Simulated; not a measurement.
# P4Zr8, r2SCAN: a self-consistent calculation at fixed positions

Program: an electronic-structure code (development build), plane waves with its own PAW datasets. The cell is a known structure type with other elements put in, then strained and with its atoms displaced. It was generated, and needn't be a real material.

## Input

Lengths are in Å, energies in eV and positions fractional. Keys for the starting density, mixing and convergence are left out.

```yaml
crystal:
  lattice:
    - [7.21779, -0.026771, 0.027592]
    - [-0.013881, 3.649269, 0.08394]
    - [0.033405, 0.195993, 8.348537]
  atoms:
    - { symbol: P, position: [0.257203, 0.301538, 0.647209] }
    - { symbol: P, position: [0.249732, 0.706614, 0.163635] }
    - { symbol: P, position: [0.752173, 0.297374, 0.81622] }
    - { symbol: P, position: [0.73382, 0.714917, 0.33041] }
    - { symbol: Zr, position: [0.130499, 0.235586, 0.943035] }
    - { symbol: Zr, position: [0.340253, 0.773504, 0.455428] }
    - { symbol: Zr, position: [0.675828, 0.326571, 0.564505] }
    - { symbol: Zr, position: [0.82789, 0.739684, 0.072775] }
    - { symbol: Zr, position: [0.081213, 0.284571, 0.361345] }
    - { symbol: Zr, position: [0.493378, 0.662256, 0.840258] }
    - { symbol: Zr, position: [0.503815, 0.322247, 0.167485] }
    - { symbol: Zr, position: [0.976825, 0.74067, 0.653315] }
kpoints:
  mp_grid: { grid: [3, 5, 2], shift: [0.5, 0.5, 0.0] }
magnetization:
  spin_polarized: false
scf:
  occupations: { method: methfessel_paxton, width: 0.0213 }
  lower_state_search: "off"
hamiltonian:
  pseudopotentials: { kind: paw }
  xc: r2scan
basis:
  ecutwfc: 500
```

## Result

- Free energy: -36603.5180 eV per cell, -3050.2932 eV per atom (its zero depends on the PAW datasets)
- Energy extrapolated to zero smearing: -36603.5179 eV per cell
- Valence electrons: 116
- k-points at the start of the run: 16
- Spin: not polarised

Electrons near each atom are the smooth valence density's integral over a sphere (radii in Å: P 1.39, Zr 1.40). The spheres may overlap, only waves up to 11 Å⁻¹ are summed, and the values aren't ionic charges.

| Atom | Electrons |
|---|---|
| P 1 | 5.06 |
| P 2 | 5.09 |
| P 3 | 5.32 |
| P 4 | 5.07 |
| Zr 5 | 10.12 |
| Zr 6 | 10.55 |
| Zr 7 | 10.61 |
| Zr 8 | 10.36 |
| Zr 9 | 10.26 |
| Zr 10 | 10.24 |
| Zr 11 | 10.30 |
| Zr 12 | 10.22 |

Long-wave Fourier components of the smooth valence density, as its integral over the cell times exp(-iG·r), in electrons:

| h k l | d, Å | Re | Im |
|---|---|---|---|
| 0 0 1 | 8.342 | -3.23 | 0.54 |
| 1 0 0 | 7.218 | -0.25 | -1.67 |
| 1 0 1 | 5.480 | -5.26 | 4.98 |
| 1 0 -1 | 5.436 | 2.73 | 1.21 |
| 0 0 2 | 4.171 | 6.10 | -2.79 |
| 0 1 0 | 3.646 | -14.3 | 0.74 |
| 1 0 2 | 3.624 | 16.4 | -1.86 |
| 2 0 0 | 3.609 | 2.98 | -4.58 |
| 1 0 -2 | 3.599 | -9.26 | -1.73 |
| 0 1 1 | 3.400 | -3.58 | -1.17 |
| 2 0 1 | 3.322 | 5.46 | 3.88 |
| 2 0 -1 | 3.302 | 2.64 | -2.41 |
| 0 1 -1 | 3.285 | 3.59 | 0.78 |
| 1 -1 0 | 3.265 | 9.43 | -2.34 |

This state isn't known to be the ground state.
